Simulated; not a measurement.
# O12Co4Hg4, PBE +U: a self-consistent calculation at fixed positions

Program: an electronic-structure code (development build), plane waves with its own PAW datasets. The cell is a known structure type with other elements put in, at an estimated volume. It was generated, and needn't be a real material.

## Input

Lengths are in Å, energies in eV and positions fractional. Keys for the starting density, mixing and convergence are left out.

```yaml
crystal:
  lattice:
    - [0.0, 9.17775033, 0.0]
    - [-5.29877793, 6.11849654, 4.46778812]
    - [0.0, 6.11849654, 4.46778812]
  atoms:
    - { symbol: O, position: [0.0, 0.085, 0.665] }
    - { symbol: O, position: [0.5, 0.585, 0.165] }
    - { symbol: O, position: [0.2075, 0.7075, 0.0425] }
    - { symbol: O, position: [0.7075, 0.2075, 0.5425] }
    - { symbol: O, position: [0.2925, 0.2075, 0.5425] }
    - { symbol: O, position: [0.7925, 0.7075, 0.0425] }
    - { symbol: O, position: [0.2925, 0.7925, 0.4575] }
    - { symbol: O, position: [0.7925, 0.2925, 0.9575] }
    - { symbol: O, position: [0.0, 0.915, 0.335] }
    - { symbol: O, position: [0.5, 0.415, 0.835] }
    - { symbol: O, position: [0.2075, 0.2925, 0.9575] }
    - { symbol: O, position: [0.7075, 0.7925, 0.4575] }
    - { symbol: Co, position: [0.0, 0.0, 0.0] }
    - { symbol: Co, position: [0.5, 0.5, 0.5] }
    - { symbol: Co, position: [0.0, 0.0, 0.5] }
    - { symbol: Co, position: [0.5, 0.5, 0.0] }
    - { symbol: Hg, position: [0.0, 0.5, 0.25] }
    - { symbol: Hg, position: [0.5, 0.0, 0.75] }
    - { symbol: Hg, position: [0.0, 0.5, 0.75] }
    - { symbol: Hg, position: [0.5, 0.0, 0.25] }
kpoints:
  mp_grid: { grid: [4, 4, 5], shift: [0.5, 0.0, 0.5] }
magnetization:
  spin_polarized: true
scf:
  occupations: { method: fermi_dirac }
hamiltonian:
  pseudopotentials: { kind: paw }
  xc: pbe
  hubbard:
    projectors: all-electron-ortho-atomic
    sites: [{ species: Co, l: d, u: 4.86, j: 0.79 }]
basis:
  ecutwfc: 420
```

## Result

- Free energy: -82537.1744 eV per cell, -4126.8587 eV per atom (its zero depends on the PAW datasets)
- Energy extrapolated to zero smearing: -82536.9787 eV per cell
- Valence electrons: 220
- k-points at the start of the run: 40
- Spin: collinear

Electrons near each atom are the smooth valence density's integral over a sphere (radii in Å: O 0.95, Co 1.39, Hg 1.40). The spheres may overlap, only waves up to 11 Å⁻¹ are summed, and the values aren't ionic charges. The spin moments are the program's own, from other spheres that don't overlap.

| Atom | Electrons | Spin moment, μB |
|---|---|---|
| O 1 | 5.58 | -0.26 |
| O 2 | 5.58 | -0.26 |
| O 3 | 5.58 | -0.26 |
| O 4 | 5.58 | -0.26 |
| O 5 | 5.58 | -0.26 |
| O 6 | 5.58 | -0.26 |
| O 7 | 5.58 | -0.26 |
| O 8 | 5.58 | -0.26 |
| O 9 | 5.58 | -0.26 |
| O 10 | 5.58 | -0.26 |
| O 11 | 5.58 | -0.26 |
| O 12 | 5.58 | -0.26 |
| Co 13 | 17.35 | 1.84 |
| Co 14 | 17.35 | 1.84 |
| Co 15 | 17.35 | 1.84 |
| Co 16 | 17.35 | 1.84 |
| Hg 17 | 18.52 | -0.06 |
| Hg 18 | 18.52 | -0.06 |
| Hg 19 | 18.52 | -0.06 |
| Hg 20 | 18.52 | -0.06 |

Long-wave Fourier components of the smooth valence density, as its integral over the cell times exp(-iG·r), in electrons:

| h k l | d, Å | Re | Im |
|---|---|---|---|
| 1 1 0 | 3.786 | 10.5 | 0.00 |
| 1 -1 0 | 3.786 | 10.5 | 0.00 |
| 2 2 2 | 3.786 | 10.5 | 0.00 |
| 2 0 0 | 2.706 | 80.4 | 0.00 |
| 1 1 2 | 2.706 | 80.4 | 0.00 |
| 1 3 2 | 2.706 | 80.4 | 0.00 |
| 0 2 0 | 2.649 | 70.8 | 0.00 |
| 3 1 2 | 2.649 | 70.8 | 0.00 |
| 3 3 2 | 2.649 | 70.8 | 0.00 |
| 3 0 1 | 2.279 | -26.5 | 0.00 |
| 3 2 1 | 2.279 | 26.5 | 0.00 |
| 0 1 -1 | 2.279 | -26.5 | 0.00 |
| 0 3 1 | 2.279 | 26.5 | 0.00 |
| 3 2 3 | 2.279 | 26.5 | 0.00 |

This state isn't known to be the ground state.
